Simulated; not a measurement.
# TlBiS2, r2SCAN: a self-consistent calculation at fixed positions

Program: an electronic-structure code (development build), plane waves with its own PAW datasets. The cell is a known structure type with other elements put in, at an estimated volume, with no exact symmetry. It was generated, and needn't be a real material.

## Input

Lengths are in Å, energies in eV and positions fractional. Keys for the starting density, mixing and convergence are left out.

```yaml
crystal:
  lattice:
    - [2.04915095, 3.4713137, -0.00877913]
    - [-2.26687568, 3.5970176, -0.00303338]
    - [0.06236843, -2.36822577, 7.01338227]
  atoms:
    - { symbol: Tl, position: [0.489328, 0.503635, 0.498023] }
    - { symbol: Bi, position: [0.007445, 0.00808, 0.996915] }
    - { symbol: S, position: [0.274209, 0.251211, 0.772938] }
    - { symbol: S, position: [0.72882, 0.73811, 0.212072] }
kpoints:
  mp_grid: { grid: [5, 5, 3], shift: [0.5, 0.0, 0.0] }
magnetization:
  spin_polarized: false
scf:
  occupations: { method: fermi_dirac }
  lower_state_search: "off"
hamiltonian:
  pseudopotentials: { kind: paw }
  xc: r2scan
basis:
  ecutwfc: 500
```

## Result

- Free energy: -25683.0912 eV per cell, -6420.7728 eV per atom (its zero depends on the PAW datasets)
- Energy extrapolated to zero smearing: -25683.0904 eV per cell
- Valence electrons: 40
- k-points at the start of the run: 38
- Spin: not polarised

Electrons near each atom are the smooth valence density's integral over a sphere (radii in Å: Tl 1.40, Bi 1.40, S 1.32). The spheres may overlap, only waves up to 11 Å⁻¹ are summed, and the values aren't ionic charges.

| Atom | Electrons |
|---|---|
| Tl 1 | 11.19 |
| Bi 2 | 12.58 |
| S 3 | 5.25 |
| S 4 | 5.25 |

Long-wave Fourier components of the smooth valence density, as the integral over the cell of the density times exp(-iG·r), in electrons:

| h k l | d, Å | Re | Im |
|---|---|---|---|
| 0 0 1 | 7.009 | 3.59 | 0.21 |
| 0 1 0 | 3.721 | 0.76 | -0.29 |
| 0 1 -1 | 3.557 | 10.5 | -0.84 |
| 1 0 0 | 3.531 | 0.06 | -0.95 |
| 0 0 2 | 3.505 | 10.9 | -0.02 |
| 1 1 -1 | 3.483 | 0.89 | -1.28 |
| 1 0 -1 | 3.397 | 10.2 | 0.20 |
| 1 1 0 | 3.342 | 10.2 | -0.65 |
| 0 1 1 | 3.070 | 20.5 | 0.12 |
| 1 0 1 | 2.956 | 19.4 | 0.52 |
| 1 1 -2 | 2.935 | 19.3 | -1.25 |
| 0 1 -2 | 2.811 | -0.76 | -0.25 |
| 1 0 -2 | 2.734 | -0.25 | -0.75 |
| 1 1 1 | 2.699 | -0.76 | -1.01 |

This state isn't known to be the ground state.
